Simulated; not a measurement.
# Os2O4, r2SCAN: a self-consistent calculation at fixed positions

Program: an electronic-structure code (development build), plane waves with its own PAW datasets. The cell matches entry 9007542 of the Crystallography Open Database, at 0.973 times its volume per atom.

## Input

Lengths are in Å, energies in eV and positions fractional. Keys for the starting density, mixing and convergence are left out.

```yaml
crystal:
  lattice:
    - [4.45966126, 0.0, 0.0]
    - [0.0, 4.45966126, 0.0]
    - [0.0, 0.0, 3.15514865]
  atoms:
    - { symbol: Os, position: [0.0, 0.0, 0.0] }
    - { symbol: Os, position: [0.5, 0.5, 0.5] }
    - { symbol: O, position: [0.3081, 0.3081, 0.0] }
    - { symbol: O, position: [0.1919, 0.8081, 0.5] }
    - { symbol: O, position: [0.6919, 0.6919, 0.0] }
    - { symbol: O, position: [0.8081, 0.1919, 0.5] }
kpoints:
  mp_grid: { grid: [4, 4, 6], shift: [0.0, 0.0, 0.0] }
magnetization:
  spin_polarized: false
scf:
  occupations: { method: tetrahedron }
  lower_state_search: "off"
hamiltonian:
  pseudopotentials: { kind: paw }
  xc: r2scan
basis:
  ecutwfc: 500
```

## Result

- Free energy: -25065.4476 eV per cell, -4177.5746 eV per atom (its zero depends on the PAW datasets)
- Valence electrons: 56
- k-points at the start of the run: 24
- Spin: not polarised

Electrons near each atom are the smooth valence density's integral over a sphere (radii in Å: Os 1.40, O 0.95). The spheres may overlap, only waves up to 11 Å⁻¹ are summed, and the values aren't ionic charges.

| Atom | Electrons |
|---|---|
| Os 1 | 15.56 |
| Os 2 | 15.56 |
| O 3 | 5.84 |
| O 4 | 5.84 |
| O 5 | 5.84 |
| O 6 | 5.84 |

Long-wave Fourier components of the smooth valence density, as its integral over the cell times exp(-iG·r), in electrons:

| h k l | d, Å | Re | Im |
|---|---|---|---|
| 1 1 0 | 3.154 | 21.1 | 0.00 |
| 1 -1 0 | 3.154 | 21.1 | 0.00 |
| 0 1 1 | 2.576 | 9.52 | 0.00 |
| 0 1 -1 | 2.576 | 9.52 | 0.00 |
| 1 0 1 | 2.576 | 9.52 | 0.00 |
| 1 0 -1 | 2.576 | 9.52 | 0.00 |
| 1 1 1 | 2.230 | -11.9 | 0.00 |
| 1 1 -1 | 2.230 | -11.9 | 0.00 |
| 1 -1 1 | 2.230 | 11.9 | 0.00 |
| 1 -1 -1 | 2.230 | 11.9 | 0.00 |
| 0 2 0 | 2.230 | 2.19 | 0.00 |
| 2 0 0 | 2.230 | 2.19 | 0.00 |
| 1 2 0 | 1.994 | 7.64 | 0.00 |
| 1 -2 0 | 1.994 | -7.64 | 0.00 |

This state isn't known to be the ground state.
